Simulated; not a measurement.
# Pr2Ge2Br, PBE: a self-consistent calculation at fixed positions

Program: an electronic-structure code (development build), plane waves with its own PAW datasets. The system is an isolated atom, molecule or cluster in a periodic box.

## Input

Lengths are in Å, energies in eV and positions fractional. Keys for the starting density, mixing and convergence are left out.

```yaml
crystal:
  lattice:
    - [18.66384, 0.0, 0.0]
    - [0.0, 18.66384, 0.0]
    - [0.0, 0.0, 18.66384]
  atoms:
    - { symbol: Pr, position: [0.5, 0.5, 0.5] }
    - { symbol: Ge, position: [0.519308255, 0.614087695, 0.621463829] }
    - { symbol: Pr, position: [0.619000268, 0.5, 0.679930604] }
    - { symbol: Br, position: [0.663452639, 0.5, 0.52220178] }
    - { symbol: Ge, position: [0.509777865, 0.614087695, 0.377944276] }
kpoints:
  mp_grid: { grid: [1, 1, 1], shift: [0.0, 0.0, 0.0] }
magnetization:
  spin_polarized: false
scf:
  occupations: { method: fermi_dirac }
  lower_state_search: "off"
hamiltonian:
  pseudopotentials: { kind: paw }
  xc: pbe
basis:
  ecutwfc: 420
```

## Result

- Free energy: -25235.4883 eV per cell, -5047.0977 eV per atom (its zero depends on the PAW datasets)
- Energy extrapolated to zero smearing: -25234.7419 eV per cell
- Valence electrons: 61
- k-points at the start of the run: 1
- Spin: not polarised

Electrons near each atom are the smooth valence density's integral over a sphere (radii in Å: Pr 1.40, Ge 1.40, Br 1.40). The spheres may overlap, only waves up to 11 Å⁻¹ are summed, and the values aren't ionic charges.

| Atom | Electrons |
|---|---|
| Pr 1 | 10.40 |
| Ge 2 | 12.56 |
| Pr 3 | 10.40 |
| Br 4 | 6.04 |
| Ge 5 | 12.43 |

Long-wave Fourier components of the smooth valence density, as its integral over the cell times exp(-iG·r), in electrons:

| h k l | d, Å | Re | Im |
|---|---|---|---|
| 0 0 1 | 18.664 | -44.9 | 12.2 |
| 0 1 0 | 18.664 | -52.8 | 18.6 |
| 1 0 0 | 18.664 | -53.0 | 17.0 |
| 0 1 1 | 13.197 | 39.0 | -25.0 |
| 0 1 -1 | 13.197 | 39.1 | -1.36 |
| 1 0 1 | 13.197 | 30.6 | -19.7 |
| 1 0 -1 | 13.197 | 47.9 | -2.72 |
| 1 1 0 | 13.197 | 43.6 | -34.2 |
| 1 -1 0 | 13.197 | 46.8 | 2.31 |
| 1 1 1 | 10.776 | -24.2 | 31.4 |
| 1 1 -1 | 10.776 | -40.9 | 15.6 |
| 1 -1 1 | 10.776 | -26.5 | 6.21 |
| 1 -1 -1 | 10.776 | -43.2 | -11.1 |
| 0 0 2 | 9.332 | 11.6 | -10.9 |

This state isn't known to be the ground state.
